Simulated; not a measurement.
# Ti2O6Th, PBE: a self-consistent calculation at fixed positions

Program: an electronic-structure code (development build), plane waves with its own PAW datasets. The cell matches entry 2310475 of the Crystallography Open Database, at 1.029 times its volume per atom.

## Input

Lengths are in Å, energies in eV and positions fractional. Keys for the starting density, mixing and convergence are left out.

```yaml
crystal:
  lattice:
    - [4.95823595, 1.93039037, 0.0]
    - [4.95823595, -1.93039037, 0.0]
    - [3.42656407, 0.0, -6.22261135]
  atoms:
    - { symbol: Ti, position: [0.822, 0.822, 0.6055] }
    - { symbol: Ti, position: [0.178, 0.178, 0.3945] }
    - { symbol: O, position: [0.298, 0.298, 0.589] }
    - { symbol: O, position: [0.702, 0.702, 0.411] }
    - { symbol: Th, position: [0.0, 0.0, 0.0] }
    - { symbol: O, position: [0.974, 0.974, 0.686] }
    - { symbol: O, position: [0.026, 0.026, 0.314] }
    - { symbol: O, position: [0.66, 0.66, 0.883] }
    - { symbol: O, position: [0.34, 0.34, 0.117] }
kpoints:
  mp_grid: { grid: [5, 5, 3], shift: [0.5, 0.5, 0.0] }
magnetization:
  spin_polarized: true
scf:
  occupations: { method: fermi_dirac, width: 0.0377 }
hamiltonian:
  pseudopotentials: { kind: paw }
  xc: pbe
basis:
  ecutwfc: 420
```

## Result

- Free energy: -21652.4528 eV per cell, -2405.8281 eV per atom (its zero depends on the PAW datasets)
- Energy extrapolated to zero smearing: -21652.4528 eV per cell
- Valence electrons: 72
- k-points at the start of the run: 24
- Spin: collinear, with every site's spin moment under 0.01 μB

Electrons near each atom are the smooth valence density's integral over a sphere (radii in Å: Ti 1.40, O 0.95, Th 1.40). The spheres may overlap, only waves up to 11 Å⁻¹ are summed, and the values aren't ionic charges.

| Atom | Electrons |
|---|---|
| Ti 1 | 12.01 |
| Ti 2 | 12.01 |
| O 3 | 5.72 |
| O 4 | 5.72 |
| Th 5 | 8.55 |
| O 6 | 5.75 |
| O 7 | 5.75 |
| O 8 | 5.75 |
| O 9 | 5.75 |

Long-wave Fourier components of the smooth valence density, as its integral over the cell times exp(-iG·r), in electrons:

| h k l | d, Å | Re | Im |
|---|---|---|---|
| 0 0 1 | 6.223 | -13.1 | 0.00 |
| 1 1 1 | 4.814 | 7.53 | 0.00 |
| 1 1 0 | 4.343 | -7.61 | 0.00 |
| 0 1 0 | 3.528 | 13.5 | 0.00 |
| 1 0 0 | 3.528 | 13.5 | 0.00 |
| 1 1 2 | 3.432 | 20.2 | 0.00 |
| 0 1 1 | 3.365 | -16.4 | 0.00 |
| 1 0 1 | 3.365 | -16.4 | 0.00 |
| 0 0 2 | 3.111 | 6.18 | 0.00 |
| 1 1 -1 | 2.955 | 17.5 | 0.00 |
| 0 1 -1 | 2.840 | 3.55 | 0.00 |
| 1 0 -1 | 2.840 | 3.55 | 0.00 |
| 0 1 2 | 2.600 | -4.72 | 0.00 |
| 1 0 2 | 2.600 | -4.72 | 0.00 |

This state isn't known to be the ground state.
